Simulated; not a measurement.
# Cu4Se3Br2Hg, a composed functional: a self-consistent calculation at fixed positions

Program: an electronic-structure code (development build), plane waves with its own PAW datasets. The system is an isolated atom, molecule or cluster in a periodic box.

## Input

Lengths are in Å, energies in eV and positions fractional. Keys for the starting density, mixing and convergence are left out.

```yaml
crystal:
  lattice:
    - [17.46284, 0.0, 0.0]
    - [0.0, 17.46284, 0.0]
    - [0.0, 0.0, 17.46284]
  atoms:
    - { symbol: Cu, position: [0.5, 0.5, 0.5], spin: 1 }
    - { symbol: Se, position: [0.556577386, 0.61921968, 0.509110507] }
    - { symbol: Br, position: [0.411157146, 0.5, 0.398914319] }
    - { symbol: Se, position: [0.556577386, 0.38078032, 0.509110507] }
    - { symbol: Cu, position: [0.5, 0.738439359, 0.5], spin: 1 }
    - { symbol: Hg, position: [0.552177549, 0.61921968, 0.645205102] }
    - { symbol: Cu, position: [0.322314293, 0.5, 0.5], spin: 1 }
    - { symbol: Cu, position: [0.5, 0.261560641, 0.5], spin: 1 }
    - { symbol: Br, position: [0.411157146, 0.738439359, 0.398914319] }
    - { symbol: Se, position: [0.265736907, 0.38078032, 0.509110507] }
kpoints:
  mp_grid: { grid: [1, 1, 1], shift: [0.0, 0.0, 0.0] }
magnetization:
  spin_polarized: true
scf:
  occupations: { method: fermi_dirac, width: 0.053 }
hamiltonian:
  pseudopotentials: { kind: paw }
  xc:
    exchange: { pbe: { weight: 1.0, kappa: 0.553, mu: 0.1051 } }
    correlation: pbesol
basis:
  ecutwfc: 420
```

## Result

- Free energy: -61626.1856 eV per cell, -6162.6186 eV per atom (its zero depends on the PAW datasets)
- Energy extrapolated to zero smearing: -61626.1359 eV per cell
- Valence electrons: 158
- k-points at the start of the run: 1
- Spin: collinear
- Total spin moment of the cell: about 2.9 μB

Electrons near each atom are the smooth valence density's integral over a sphere (radii in Å: Cu 1.40, Se 1.40, Br 1.40, Hg 1.40). The spheres may overlap, only waves up to 11 Å⁻¹ are summed, and the values aren't ionic charges. The spin moments are the program's own, from other spheres that don't overlap.

| Atom | Electrons | Spin moment, μB |
|---|---|---|
| Cu 1 | 18.58 | 0.17 |
| Se 2 | 15.10 | 0.14 |
| Br 3 | 6.08 | 0.10 |
| Se 4 | 14.88 | 0.21 |
| Cu 5 | 18.30 | 0.03 |
| Hg 6 | 18.55 | 0.07 |
| Cu 7 | 18.29 | 0.25 |
| Cu 8 | 18.08 | 0.07 |
| Br 9 | 6.01 | 0.01 |
| Se 10 | 14.69 | 0.54 |

Long-wave Fourier components of the smooth valence density, as its integral over the cell times exp(-iG·r), in electrons:

| h k l | d, Å | Re | Im |
|---|---|---|---|
| 0 0 1 | 17.463 | -145 | 9.91 |
| 0 1 0 | 17.463 | -96.9 | 9.47 |
| 1 0 0 | 17.463 | -126 | -22.6 |
| 0 1 1 | 12.348 | 83.0 | -11.7 |
| 0 1 -1 | 12.348 | 94.3 | 6.05 |
| 1 0 1 | 12.348 | 106 | 13.9 |
| 1 0 -1 | 12.348 | 124 | 32.6 |
| 1 1 0 | 12.348 | 60.4 | 2.19 |
| 1 -1 0 | 12.348 | 82.8 | 36.5 |
| 1 1 1 | 10.082 | -42.5 | -6.95 |
| 1 1 -1 | 10.082 | -66.0 | -11.3 |
| 1 -1 1 | 10.082 | -75.1 | -16.9 |
| 1 -1 -1 | 10.082 | -73.8 | -45.2 |
| 0 0 2 | 8.731 | 117 | -11.0 |

This state isn't known to be the ground state.
